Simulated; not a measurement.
# K2SnCl6, r2SCAN: a self-consistent calculation at fixed positions

Program: an electronic-structure code (development build), plane waves with its own PAW datasets. The cell is a known structure type with other elements put in, at an estimated volume, with no exact symmetry. It was generated, and needn't be a real material.

## Input

Lengths are in Å, energies in eV and positions fractional. Keys for the starting density, mixing and convergence are left out.

```yaml
crystal:
  lattice:
    - [-0.01132058, 4.7943676, 4.79442889]
    - [4.79188519, -0.01051684, 4.79362515]
    - [4.78663073, 4.78830939, -0.00526237]
  atoms:
    - { symbol: K, position: [0.259319, 0.227534, 0.265485] }
    - { symbol: K, position: [0.752653, 0.740902, 0.740977] }
    - { symbol: Sn, position: [0.951125, 0.026731, 0.02075] }
    - { symbol: Cl, position: [0.743811, 0.261323, 0.224954] }
    - { symbol: Cl, position: [0.243965, 0.794113, 0.24815] }
    - { symbol: Cl, position: [0.270336, 0.752399, 0.7294] }
    - { symbol: Cl, position: [0.817299, 0.241164, 0.738525] }
    - { symbol: Cl, position: [0.293203, 0.25638, 0.730817] }
    - { symbol: Cl, position: [0.767001, 0.764189, 0.283659] }
kpoints:
  mp_grid: { grid: [3, 3, 3], shift: [0.5, 0.5, 0.0] }
magnetization:
  spin_polarized: false
scf:
  occupations: { method: gaussian, width: 0.0966 }
  lower_state_search: "off"
hamiltonian:
  pseudopotentials: { kind: paw }
  xc: r2scan
basis:
  ecutwfc: 500
```

## Result

- Free energy: -15636.8435 eV per cell, -1737.4271 eV per atom (its zero depends on the PAW datasets)
- Energy extrapolated to zero smearing: -15636.8435 eV per cell
- Valence electrons: 74
- k-points at the start of the run: 14
- Spin: not polarised

Electrons near each atom are the smooth valence density's integral over a sphere (radii in Å: K 1.40, Sn 1.40, Cl 1.28). The spheres may overlap, only waves up to 11 Å⁻¹ are summed, and the values aren't ionic charges.

| Atom | Electrons |
|---|---|
| K 1 | 7.82 |
| K 2 | 7.81 |
| Sn 3 | 12.95 |
| Cl 4 | 6.46 |
| Cl 5 | 6.25 |
| Cl 6 | 6.22 |
| Cl 7 | 6.50 |
| Cl 8 | 6.22 |
| Cl 9 | 6.40 |

Long-wave Fourier components of the smooth valence density, as the integral over the cell of the density times exp(-iG·r), in electrons:

| h k l | d, Å | Re | Im |
|---|---|---|---|
| 1 0 0 | 5.545 | 11.2 | 2.73 |
| 0 1 0 | 5.544 | 13.7 | -1.98 |
| 0 0 1 | 5.536 | 8.07 | -1.16 |
| 1 1 1 | 5.528 | 14.5 | -0.46 |
| 1 1 0 | 4.797 | 7.56 | -0.76 |
| 1 0 1 | 4.797 | 7.81 | 2.80 |
| 0 1 1 | 4.795 | 6.99 | -7.25 |
| 1 -1 0 | 3.397 | 11.2 | 2.15 |
| 0 1 -1 | 3.393 | 11.5 | 0.89 |
| 1 0 -1 | 3.393 | 10.7 | 4.53 |
| 2 1 1 | 3.390 | 13.2 | 10.3 |
| 1 2 1 | 3.389 | 11.4 | 0.02 |
| 1 1 2 | 3.385 | 11.1 | -3.32 |
| 1 -1 1 | 2.896 | 2.34 | 2.90 |

This state isn't known to be the ground state.
